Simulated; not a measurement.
# Ga4YSr, a composed functional: a self-consistent calculation at fixed positions

Program: an electronic-structure code (development build), plane waves with its own PAW datasets. The cell is a known structure type with other elements put in, at an estimated volume. It was generated, and needn't be a real material.

## Input

Lengths are in Å, energies in eV and positions fractional. Keys for the starting density, mixing and convergence are left out.

```yaml
crystal:
  lattice:
    - [4.629543, 0.0, 0.0]
    - [-2.314772, 4.009304, 0.0]
    - [0.0, 0.0, 7.369433]
  atoms:
    - { symbol: Ga, position: [0.6667, 0.3333, 0.22249] }
    - { symbol: Ga, position: [0.6666, 0.3333, 0.77751] }
    - { symbol: Ga, position: [0.3333, 0.6667, 0.30839] }
    - { symbol: Ga, position: [0.3334, 0.6667, 0.69161] }
    - { symbol: "Y", position: [0.0, 0.0, 0.0] }
    - { symbol: Sr, position: [0.0, 0.0, 0.5] }
kpoints:
  mp_grid: { grid: [5, 5, 3], shift: [0.0, 0.0, 0.0] }
magnetization:
  spin_polarized: false
scf:
  occupations: { method: gaussian, width: 0.0113 }
  lower_state_search: "off"
hamiltonian:
  pseudopotentials: { kind: paw }
  xc: { exchange: r2scan, correlation: pbe }
basis:
  ecutwfc: 500
```

## Result

- Free energy: -22575.4994 eV per cell, -3762.5832 eV per atom (its zero depends on the PAW datasets)
- Energy extrapolated to zero smearing: -22575.4990 eV per cell
- Valence electrons: 73
- k-points at the start of the run: 24
- Spin: not polarised

Electrons near each atom are the smooth valence density's integral over a sphere (radii in Å: Ga 1.40, Y 1.40, Sr 1.40). The spheres may overlap, only waves up to 11 Å⁻¹ are summed, and the values aren't ionic charges.

| Atom | Electrons |
|---|---|
| Ga 1 | 11.99 |
| Ga 2 | 11.99 |
| Ga 3 | 12.00 |
| Ga 4 | 12.00 |
| Y 5 | 8.68 |
| Sr 6 | 8.13 |

Long-wave Fourier components of the smooth valence density, as its integral over the cell times exp(-iG·r), in electrons:

| h k l | d, Å | Re | Im |
|---|---|---|---|
| 0 0 1 | 7.369 | -3.65 | 0.00 |
| 0 1 0 | 4.009 | -7.87 | -0.04 |
| 1 0 0 | 4.009 | -7.88 | 0.04 |
| 1 -1 0 | 4.009 | -7.88 | -0.04 |
| 0 0 2 | 3.685 | -21.9 | 0.00 |
| 0 1 1 | 3.522 | 2.45 | -9.15 |
| 0 1 -1 | 3.522 | 2.45 | -9.15 |
| 1 0 1 | 3.522 | 2.45 | 9.14 |
| 1 0 -1 | 3.522 | 2.45 | 9.15 |
| 1 -1 1 | 3.522 | 2.45 | -9.14 |
| 1 -1 -1 | 3.522 | 2.45 | -9.15 |
| 0 1 2 | 2.713 | 23.0 | 2.93 |
| 0 1 -2 | 2.713 | 23.0 | 2.93 |
| 1 0 2 | 2.713 | 23.0 | -2.93 |

This state isn't known to be the ground state.
